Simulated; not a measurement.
# Rb4S5Si2, PBE: a self-consistent calculation at fixed positions

Program: an electronic-structure code (development build), plane waves with its own PAW datasets. The cell is a crystal's, with a point defect. It was generated, and needn't be a real material.

## Input

Lengths are in Å, energies in eV and positions fractional. Keys for the starting density, mixing and convergence are left out.

```yaml
crystal:
  lattice:
    - [-0.061949, 6.803789, 0.037003]
    - [6.708008, -3.461596, -0.102113]
    - [-1.071465, 3.370072, -7.612355]
  atoms:
    - { symbol: Rb, position: [0.600948, 0.790726, 0.626568] }
    - { symbol: Rb, position: [0.432431, 0.202457, 0.343674] }
    - { symbol: Rb, position: [0.815133, 0.424597, 0.811756] }
    - { symbol: Rb, position: [0.162747, 0.562745, 0.19449] }
    - { symbol: S, position: [0.07703, 0.824596, 0.592074] }
    - { symbol: S, position: [0.864487, 0.185704, 0.383222] }
    - { symbol: S, position: [0.26151, 0.35141, 0.780845] }
    - { symbol: S, position: [0.765799, 0.670337, 0.210284] }
    - { symbol: S, position: [0.258689, 0.028041, 0.011626] }
    - { symbol: Si, position: [0.125206, 0.051312, 0.799098] }
    - { symbol: Si, position: [0.898752, 0.970904, 0.149824] }
kpoints:
  mp_grid: { grid: [3, 3, 3], shift: [0.5, 0.5, 0.5] }
magnetization:
  spin_polarized: false
scf:
  occupations: { method: fermi_dirac }
  lower_state_search: "off"
hamiltonian:
  pseudopotentials: { kind: paw }
  xc: pbe
basis:
  ecutwfc: 420
```

## Result

- Free energy: -18861.4418 eV per cell, -1714.6765 eV per atom (its zero depends on the PAW datasets)
- Energy extrapolated to zero smearing: -18861.4415 eV per cell
- Valence electrons: 74
- k-points at the start of the run: 14
- Spin: not polarised

Electrons near each atom are the smooth valence density's integral over a sphere (radii in Å: Rb 1.40, S 1.32, Si 1.40). The spheres may overlap, only waves up to 11 Å⁻¹ are summed, and the values aren't ionic charges.

| Atom | Electrons |
|---|---|
| Rb 1 | 7.48 |
| Rb 2 | 7.48 |
| Rb 3 | 7.46 |
| Rb 4 | 7.48 |
| S 5 | 5.43 |
| S 6 | 5.38 |
| S 7 | 5.47 |
| S 8 | 5.41 |
| S 9 | 5.45 |
| Si 10 | 3.74 |
| Si 11 | 3.72 |

Long-wave Fourier components of the smooth valence density, as its integral over the cell times exp(-iG·r), in electrons:

| h k l | d, Å | Re | Im |
|---|---|---|---|
| 0 0 1 | 7.643 | -2.04 | -1.67 |
| 0 1 0 | 6.626 | 0.40 | -1.52 |
| 1 -1 1 | 5.760 | -0.18 | -1.60 |
| 1 0 0 | 5.717 | 6.13 | -1.97 |
| 1 -1 0 | 5.576 | 4.01 | -6.10 |
| 1 0 1 | 5.470 | 4.57 | -5.91 |
| 0 1 -1 | 5.342 | -3.06 | -1.19 |
| 0 1 1 | 4.728 | -5.07 | -2.65 |
| 1 0 -1 | 4.016 | 5.30 | -4.70 |
| 1 -1 2 | 4.004 | 5.46 | -6.64 |
| 1 -1 -1 | 3.823 | 0.11 | -6.16 |
| 0 0 2 | 3.821 | -13.0 | -1.33 |
| 1 0 2 | 3.766 | -3.11 | -4.22 |
| 1 -2 1 | 3.716 | -0.84 | -0.77 |

This state isn't known to be the ground state.
